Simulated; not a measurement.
# YGe2Rh2, a composed functional: a self-consistent calculation at fixed positions

Program: an electronic-structure code (development build), plane waves with its own PAW datasets. The cell is strained, with displaced atoms. It was generated, and needn't be a real material.

## Input

Lengths are in Å, energies in eV and positions fractional. Keys for the starting density, mixing and convergence are left out.

```yaml
crystal:
  lattice:
    - [0.007477, 4.100914, -0.022995]
    - [4.11159, 0.007477, 0.002112]
    - [2.056906, 2.082797, -5.127953]
  atoms:
    - { symbol: "Y", position: [0.936155, 0.984063, 0.043054] }
    - { symbol: Ge, position: [0.391483, 0.430115, 0.233124] }
    - { symbol: Ge, position: [0.591389, 0.594927, 0.773776] }
    - { symbol: Rh, position: [0.74536, 0.228831, 0.529381], spin: 1.0 }
    - { symbol: Rh, position: [0.266212, 0.739731, 0.523121], spin: 1.0 }
kpoints:
  mp_grid: { grid: [3, 3, 2], shift: [0, 0, 0] }
magnetization:
  spin_polarized: true
scf:
  occupations: { method: fermi_dirac }
hamiltonian:
  pseudopotentials: { kind: paw }
  xc:
    exchange: pbe
    correlation: pbe
    exx: { coeff: 0.432, omega: 0.289 }
basis:
  ecutwfc: 420
```

## Result

The hybrid ran on the mesh above. Its free energy and density were then corrected to a 5×5×4 mesh, by adding the change that a PBE run showed between the two meshes.

- Free energy: -25263.4604 eV per cell, -5052.6921 eV per atom (its zero depends on the PAW datasets)
- Valence electrons: 73
- k-points at the start of the run: 10
- Spin: collinear, with every site's spin moment under 0.01 μB

Electrons near each atom are the smooth valence density's integral over a sphere (radii in Å: Y 1.40, Ge 1.40, Rh 1.40). The spheres may overlap, only waves up to 11 Å⁻¹ are summed, and the values aren't ionic charges.

| Atom | Electrons |
|---|---|
| Y 1 | 8.80 |
| Ge 2 | 13.34 |
| Ge 3 | 13.56 |
| Rh 4 | 16.51 |
| Rh 5 | 16.57 |

Long-wave Fourier components of the smooth valence density, as its integral over the cell times exp(-iG·r), in electrons:

| h k l | d, Å | Re | Im |
|---|---|---|---|
| 0 0 1 | 5.117 | -17.6 | 2.50 |
| 1 0 1 | 3.821 | -7.23 | 0.19 |
| 0 1 0 | 3.817 | -11.4 | 2.22 |
| 0 1 1 | 3.814 | -6.89 | 0.24 |
| 1 0 0 | 3.792 | -13.2 | 1.70 |
| 1 1 1 | 2.909 | 2.16 | 2.45 |
| 1 -1 0 | 2.898 | 2.67 | 6.82 |
| 1 0 2 | 2.637 | 15.2 | -0.30 |
| 0 1 -1 | 2.627 | 9.81 | 0.93 |
| 0 1 2 | 2.624 | 16.5 | -3.38 |
| 1 0 -1 | 2.608 | 13.4 | 3.57 |
| 0 0 2 | 2.559 | 3.90 | -7.39 |
| 1 1 2 | 2.537 | 18.8 | -4.79 |
| 1 -1 1 | 2.531 | 25.6 | -4.83 |

This state isn't known to be the ground state.
